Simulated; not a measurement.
# S4Cu2Al2, PBEsol: a self-consistent calculation at fixed positions

Program: an electronic-structure code (development build), plane waves with its own PAW datasets. The cell is a known structure type with other elements put in, then strained and with its atoms displaced. It was generated, and needn't be a real material.

## Input

Lengths are in Å, energies in eV and positions fractional. Keys for the starting density, mixing and convergence are left out.

```yaml
crystal:
  lattice:
    - [-0.000468, 5.421627, 0.000256]
    - [5.423515, -0.000468, 0.000886]
    - [2.710663, 2.710331, -5.270072]
  atoms:
    - { symbol: S, position: [0.382022, 0.359456, 0.759616] }
    - { symbol: S, position: [0.59264, 0.143607, 0.258961] }
    - { symbol: S, position: [0.864209, 0.896512, 0.747192] }
    - { symbol: S, position: [0.13065, 0.626634, 0.262244] }
    - { symbol: Cu, position: [0.961287, 0.982054, 0.023502], spin: 1, spin_axis: [-0.17744, 0.71951, 0.67144] }
    - { symbol: Cu, position: [0.760017, 0.219011, 0.479007], spin: 1, spin_axis: [0.57879, 0.03386, 0.81477] }
    - { symbol: Al, position: [0.490008, 0.519764, 0.001104] }
    - { symbol: Al, position: [0.243853, 0.717691, 0.530294] }
kpoints:
  mp_grid: { grid: [4, 4, 4], shift: [0.0, 0.0, 0.0] }
magnetization:
  noncollinear: true
  spin_orbit: false
scf:
  occupations: { method: fermi_dirac }
hamiltonian:
  pseudopotentials: { kind: paw }
  xc: pbesol
basis:
  ecutwfc: 420
```

## Result

- Free energy: -17772.2247 eV per cell, -2221.5281 eV per atom (its zero depends on the PAW datasets)
- Energy extrapolated to zero smearing: -17772.2246 eV per cell
- Valence electrons: 68
- k-points at the start of the run: 36
- Spin: spinor wavefunctions, with every site's spin moment under 0.01 μB

Electrons near each atom are the smooth valence density's integral over a sphere (radii in Å: S 1.32, Cu 1.40, Al 1.40). The spheres may overlap, only waves up to 11 Å⁻¹ are summed, and the values aren't ionic charges.

| Atom | Electrons |
|---|---|
| S 1 | 5.43 |
| S 2 | 5.53 |
| S 3 | 5.51 |
| S 4 | 5.47 |
| Cu 5 | 18.58 |
| Cu 6 | 18.86 |
| Al 7 | 2.36 |
| Al 8 | 2.23 |

Long-wave Fourier components of the smooth valence density, as the integral over the cell of the density times exp(-iG·r), in electrons:

| h k l | d, Å | Re | Im |
|---|---|---|---|
| 0 0 1 | 5.271 | -0.41 | -4.53 |
| 0 1 0 | 4.823 | 18.7 | -14.2 |
| 0 1 1 | 4.822 | 10.3 | 14.9 |
| 1 0 0 | 4.822 | 15.1 | 19.0 |
| 1 0 1 | 4.821 | 15.4 | -13.7 |
| 1 -1 0 | 3.835 | 0.52 | 5.67 |
| 1 1 1 | 3.834 | 0.20 | -1.12 |
| 1 -1 1 | 3.101 | 29.9 | 8.74 |
| 1 1 0 | 3.101 | 29.4 | 18.3 |
| 1 -1 -1 | 3.101 | 30.3 | -12.3 |
| 1 1 2 | 3.100 | 28.5 | -4.56 |
| 0 1 -1 | 2.949 | 12.5 | 17.1 |
| 1 0 -1 | 2.949 | 10.7 | -8.60 |
| 1 0 2 | 2.949 | 12.0 | 13.1 |

This state isn't known to be the ground state.
